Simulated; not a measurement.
# Mn2Fe4Si2, r2SCANh: a self-consistent calculation at fixed positions

Program: an electronic-structure code (development build), plane waves with its own PAW datasets. The cell is strained, with displaced atoms. It was generated, and needn't be a real material.

## Input

Lengths are in Å, energies in eV and positions fractional. Keys for the starting density, mixing and convergence are left out.

```yaml
crystal:
  lattice:
    - [-2.796573, -0.031618, 2.872445]
    - [2.802326, -0.047385, 2.878198]
    - [-0.015767, 5.527975, -0.079003]
  atoms:
    - { symbol: Mn, position: [0.99843, 0.999326, 0.012147] }
    - { symbol: Mn, position: [0.516846, 0.529481, 0.512273] }
    - { symbol: Fe, position: [0.002551, 0.487102, 0.2258] }
    - { symbol: Fe, position: [0.521744, 0.008406, 0.761343] }
    - { symbol: Fe, position: [0.004116, 0.509639, 0.763043] }
    - { symbol: Fe, position: [0.493536, 0.997375, 0.256796] }
    - { symbol: Si, position: [0.996014, 0.01301, 0.525448] }
    - { symbol: Si, position: [0.494379, 0.508839, 0.989356] }
kpoints:
  mp_grid: { grid: [3, 3, 2], shift: [0, 0, 0] }
magnetization:
  spin_polarized: false
scf:
  occupations: { method: fermi_dirac }
hamiltonian:
  pseudopotentials: { kind: paw }
  xc: r2scanh
basis:
  ecutwfc: 500
```

## Result

The hybrid ran on the mesh above. Its free energy and density were then corrected to a 5×5×3 mesh, by adding the change that an r2SCAN run showed between the two meshes.

- Free energy: -27018.0861 eV per cell, -3377.2608 eV per atom (its zero depends on the PAW datasets)
- Valence electrons: 102
- k-points at the start of the run: 10
- Spin: not polarised

Electrons near each atom are the smooth valence density's integral over a sphere (radii in Å: Mn 1.40, Fe 1.40, Si 1.40). The spheres may overlap, only waves up to 11 Å⁻¹ are summed, and the values aren't ionic charges.

| Atom | Electrons |
|---|---|
| Mn 1 | 15.17 |
| Mn 2 | 14.97 |
| Fe 3 | 16.24 |
| Fe 4 | 16.41 |
| Fe 5 | 16.41 |
| Fe 6 | 16.18 |
| Si 7 | 3.80 |
| Si 8 | 3.99 |

Long-wave Fourier components of the smooth valence density, as the integral over the cell of the density times exp(-iG·r), in electrons:

| h k l | d, Å | Re | Im |
|---|---|---|---|
| 0 0 1 | 5.526 | 3.81 | 0.73 |
| 0 1 0 | 4.015 | 0.22 | 1.48 |
| 1 0 0 | 4.007 | 0.19 | 2.09 |
| 0 1 -1 | 3.285 | 17.6 | -0.23 |
| 1 0 -1 | 3.268 | 23.7 | 0.28 |
| 1 0 1 | 3.220 | 19.5 | -2.37 |
| 0 1 1 | 3.212 | 15.5 | -3.60 |
| 1 1 0 | 2.874 | -22.8 | -1.14 |
| 1 -1 0 | 2.799 | -22.4 | 2.41 |
| 0 0 2 | 2.763 | -21.7 | -2.22 |
| 1 1 -1 | 2.580 | 1.62 | 2.78 |
| 1 1 1 | 2.521 | -6.12 | 3.14 |
| 1 -1 1 | 2.503 | -2.50 | -0.45 |
| 1 -1 -1 | 2.492 | -2.81 | -0.53 |

This state isn't known to be the ground state. Spin polarisation was switched off, and a magnetic state may lie much lower.
